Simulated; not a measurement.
# Sb2Ho10Au4, r2SCAN: a self-consistent calculation at fixed positions

Program: an electronic-structure code (development build), plane waves with its own PAW datasets. The cell is a known structure type with other elements put in, at an estimated volume. It was generated, and needn't be a real material.

## Input

Lengths are in Å, energies in eV and positions fractional. Keys for the starting density, mixing and convergence are left out.

```yaml
crystal:
  lattice:
    - [0.0, 7.72883, 0.0]
    - [7.72883, 0.0, 0.0]
    - [3.864415, 3.864415, -6.774262]
  atoms:
    - { symbol: Sb, position: [0.25, 0.25, 0.5] }
    - { symbol: Sb, position: [0.75, 0.75, 0.5] }
    - { symbol: Ho, position: [0.7967, 0.2967, 0.7224] }
    - { symbol: Ho, position: [0.2967, 0.4809, 0.7224] }
    - { symbol: Ho, position: [0.4809, 0.9809, 0.7224] }
    - { symbol: Ho, position: [0.9809, 0.7967, 0.7224] }
    - { symbol: Ho, position: [0.7033, 0.5191, 0.2776] }
    - { symbol: Ho, position: [0.2033, 0.7033, 0.2776] }
    - { symbol: Ho, position: [0.0191, 0.2033, 0.2776] }
    - { symbol: Ho, position: [0.5191, 0.0191, 0.2776] }
    - { symbol: Au, position: [0.8675, 0.3675, 0.0] }
    - { symbol: Au, position: [0.3675, 0.1325, 0.0] }
    - { symbol: Au, position: [0.1325, 0.6325, 0.0] }
    - { symbol: Au, position: [0.6325, 0.8675, 0.0] }
    - { symbol: Ho, position: [0.0, 0.0, 0.0] }
    - { symbol: Ho, position: [0.5, 0.5, 0.0] }
kpoints:
  mp_grid: { grid: [3, 3, 3], shift: [0.0, 0.0, 0.0] }
magnetization:
  spin_polarized: false
scf:
  occupations: { method: fermi_dirac }
hamiltonian:
  pseudopotentials: { kind: paw }
  xc: r2scan
basis:
  ecutwfc: 500
```

## Result

- Free energy: -178945.4150 eV per cell, -11184.0884 eV per atom (its zero depends on the PAW datasets)
- Energy extrapolated to zero smearing: -178943.5182 eV per cell
- Valence electrons: 316
- k-points at the start of the run: 14 (the crystal's symmetry wasn't imposed)
- Spin: not polarised

Electrons near each atom are the smooth valence density's integral over a sphere (radii in Å: Sb 1.40, Ho 1.40, Au 1.40). The spheres may overlap, only waves up to 11 Å⁻¹ are summed, and the values aren't ionic charges.

| Atom | Electrons |
|---|---|
| Sb 1 | 13.28 |
| Sb 2 | 13.28 |
| Ho 3 | 18.94 |
| Ho 4 | 18.94 |
| Ho 5 | 18.94 |
| Ho 6 | 18.94 |
| Ho 7 | 18.94 |
| Ho 8 | 18.94 |
| Ho 9 | 18.94 |
| Ho 10 | 18.94 |
| Au 11 | 18.10 |
| Au 12 | 18.10 |
| Au 13 | 18.10 |
| Au 14 | 18.10 |
| Ho 15 | 18.99 |
| Ho 16 | 18.99 |

Long-wave Fourier components of the smooth valence density, as its integral over the cell times exp(-iG·r), in electrons:

| h k l | d, Å | Re | Im |
|---|---|---|---|
| 0 0 1 | 6.774 | 53.9 | 0.00 |
| 1 1 1 | 5.465 | -11.5 | 0.00 |
| 1 -1 0 | 5.465 | -11.5 | 0.00 |
| 1 1 0 | 4.253 | -9.95 | 0.00 |
| 1 1 2 | 4.253 | -9.95 | 0.00 |
| 1 -1 1 | 4.253 | -9.95 | 0.00 |
| 1 -1 -1 | 4.253 | -9.95 | 0.00 |
| 0 2 1 | 3.864 | -2.91 | 0.00 |
| 2 0 1 | 3.864 | -2.90 | 0.00 |
| 0 0 2 | 3.387 | -9.41 | 0.00 |
| 0 2 0 | 3.357 | 12.5 | 0.00 |
| 2 0 0 | 3.357 | 12.5 | 0.00 |
| 0 2 2 | 3.357 | 12.5 | 0.00 |
| 2 0 2 | 3.357 | 12.5 | 0.00 |

This state isn't known to be the ground state.
